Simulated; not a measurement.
# Ag2Se4Ru2, a composed functional: a self-consistent calculation at fixed positions

Program: an electronic-structure code (development build), plane waves with its own PAW datasets. The cell is a known structure type with other elements put in, at an estimated volume. It was generated, and needn't be a real material.

## Input

Lengths are in Å, energies in eV and positions fractional. Keys for the starting density, mixing and convergence are left out.

```yaml
crystal:
  lattice:
    - [0.0, 5.86921688, 0.0]
    - [5.86921688, 0.0, 0.0]
    - [2.93460893, 2.93460893, -5.29668293]
  atoms:
    - { symbol: Ag, position: [0.0, 0.0, 0.0] }
    - { symbol: Ag, position: [0.75, 0.25, 0.5] }
    - { symbol: Se, position: [0.375, 0.395, 0.75] }
    - { symbol: Se, position: [0.605, 0.125, 0.25] }
    - { symbol: Se, position: [0.875, 0.855, 0.75] }
    - { symbol: Se, position: [0.145, 0.625, 0.25] }
    - { symbol: Ru, position: [0.5, 0.5, 0.0] }
    - { symbol: Ru, position: [0.25, 0.75, 0.5] }
kpoints:
  mp_grid: { grid: [4, 4, 4], shift: [0.0, 0.0, 0.5] }
magnetization:
  spin_polarized: false
scf:
  occupations: { method: fermi_dirac }
  lower_state_search: "off"
hamiltonian:
  pseudopotentials: { kind: paw }
  xc: { exchange: b88, correlation: lda }
basis:
  ecutwfc: 420
```

## Result

- Free energy: -49286.5871 eV per cell, -6160.8234 eV per atom (its zero depends on the PAW datasets)
- Energy extrapolated to zero smearing: -49286.4850 eV per cell
- Valence electrons: 134
- k-points at the start of the run: 11
- Spin: not polarised

Electrons near each atom are the smooth valence density's integral over a sphere (radii in Å: Ag 1.40, Se 1.40, Ru 1.40). The spheres may overlap, only waves up to 11 Å⁻¹ are summed, and the values aren't ionic charges.

| Atom | Electrons |
|---|---|
| Ag 1 | 18.23 |
| Ag 2 | 18.23 |
| Se 3 | 15.30 |
| Se 4 | 15.30 |
| Se 5 | 15.30 |
| Se 6 | 15.30 |
| Ru 7 | 15.24 |
| Ru 8 | 15.24 |

Long-wave Fourier components of the smooth valence density, as its integral over the cell times exp(-iG·r), in electrons:

| h k l | d, Å | Re | Im |
|---|---|---|---|
| 0 1 0 | 5.134 | 0.58 | -0.58 |
| 0 1 1 | 5.134 | 0.58 | 0.58 |
| 1 0 0 | 5.134 | 0.58 | 0.58 |
| 1 0 1 | 5.134 | 0.58 | -0.58 |
| 1 -1 -1 | 3.267 | 47.5 | -45.5 |
| 1 1 0 | 3.267 | 47.5 | 45.5 |
| 1 1 2 | 3.267 | 47.5 | -45.5 |
| 1 -1 1 | 3.267 | 47.5 | 45.5 |
| 0 1 2 | 3.026 | 4.96 | -4.96 |
| 0 1 -1 | 3.026 | 4.96 | 4.96 |
| 1 0 -1 | 3.026 | 4.96 | -4.96 |
| 1 0 2 | 3.026 | 4.96 | 4.96 |
| 0 2 1 | 2.935 | 1.63 | 0.00 |
| 2 0 1 | 2.935 | 1.63 | 0.00 |

This state isn't known to be the ground state.
